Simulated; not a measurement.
# F5NaBiCs2, PBE: a self-consistent calculation at fixed positions

Program: an electronic-structure code (development build), plane waves with its own PAW datasets. The cell is a crystal's, with a point defect. It was generated, and needn't be a real material.

## Input

Lengths are in Å, energies in eV and positions fractional. Keys for the starting density, mixing and convergence are left out.

```yaml
crystal:
  lattice:
    - [0.016977, 4.618858, 4.771931]
    - [4.678553, -0.012483, 4.801391]
    - [4.696229, 4.665994, -0.030159]
  atoms:
    - { symbol: F, position: [0.750012, 0.258937, 0.229079] }
    - { symbol: F, position: [0.255864, 0.745463, 0.761071] }
    - { symbol: F, position: [0.781178, 0.223399, 0.755932] }
    - { symbol: F, position: [0.240365, 0.242136, 0.75795] }
    - { symbol: F, position: [0.761681, 0.756142, 0.24558] }
    - { symbol: Na, position: [0.498619, 0.510325, 0.499668] }
    - { symbol: Bi, position: [0.00358, 0.998447, 1.0e-06] }
    - { symbol: Cs, position: [0.230718, 0.260129, 0.252237] }
    - { symbol: Cs, position: [0.751008, 0.74703, 0.748148] }
kpoints:
  mp_grid: { grid: [4, 4, 4], shift: [0.0, 0.0, 0.5] }
magnetization:
  spin_polarized: true
scf:
  occupations: { method: fermi_dirac, width: 0.0109 }
hamiltonian:
  pseudopotentials: { kind: paw }
  xc: pbe
total_charge: 1
basis:
  ecutwfc: 420
```

## Result

- Free energy: -29280.0931 eV per cell, -3253.3437 eV per atom (its zero depends on the PAW datasets)
- Energy extrapolated to zero smearing: -29280.0931 eV per cell
- Valence electrons: 76
- k-points at the start of the run: 32
- Spin: collinear, with every site's spin moment under 0.01 μB

Electrons near each atom are the smooth valence density's integral over a sphere (radii in Å: F 0.96, Na 1.40, Bi 1.40, Cs 1.40). The spheres may overlap, only waves up to 11 Å⁻¹ are summed, and the values aren't ionic charges.

| Atom | Electrons |
|---|---|
| F 1 | 6.65 |
| F 2 | 6.65 |
| F 3 | 6.65 |
| F 4 | 6.65 |
| F 5 | 6.65 |
| Na 6 | 8.19 |
| Bi 7 | 12.51 |
| Cs 8 | 6.66 |
| Cs 9 | 6.65 |

Long-wave Fourier components of the smooth valence density, as its integral over the cell times exp(-iG·r), in electrons:

| h k l | d, Å | Re | Im |
|---|---|---|---|
| 0 0 1 | 5.473 | 5.72 | 6.72 |
| 0 1 0 | 5.445 | 4.38 | -5.96 |
| 1 1 1 | 5.427 | 6.05 | 6.94 |
| 1 0 0 | 5.401 | 6.43 | 6.28 |
| 1 1 0 | 4.801 | 13.8 | -1.55 |
| 0 1 1 | 4.679 | 13.7 | 0.43 |
| 1 0 1 | 4.648 | 27.2 | 0.55 |
| 0 1 -1 | 3.361 | 17.2 | -2.34 |
| 1 0 -1 | 3.351 | 5.30 | -0.12 |
| 1 2 1 | 3.351 | 5.29 | 0.08 |
| 2 1 1 | 3.319 | 17.2 | 1.42 |
| 1 1 2 | 3.310 | 17.1 | -0.35 |
| 1 -1 0 | 3.285 | 17.1 | 2.66 |
| 1 1 -1 | 2.892 | 0.98 | -5.18 |

This state isn't known to be the ground state.
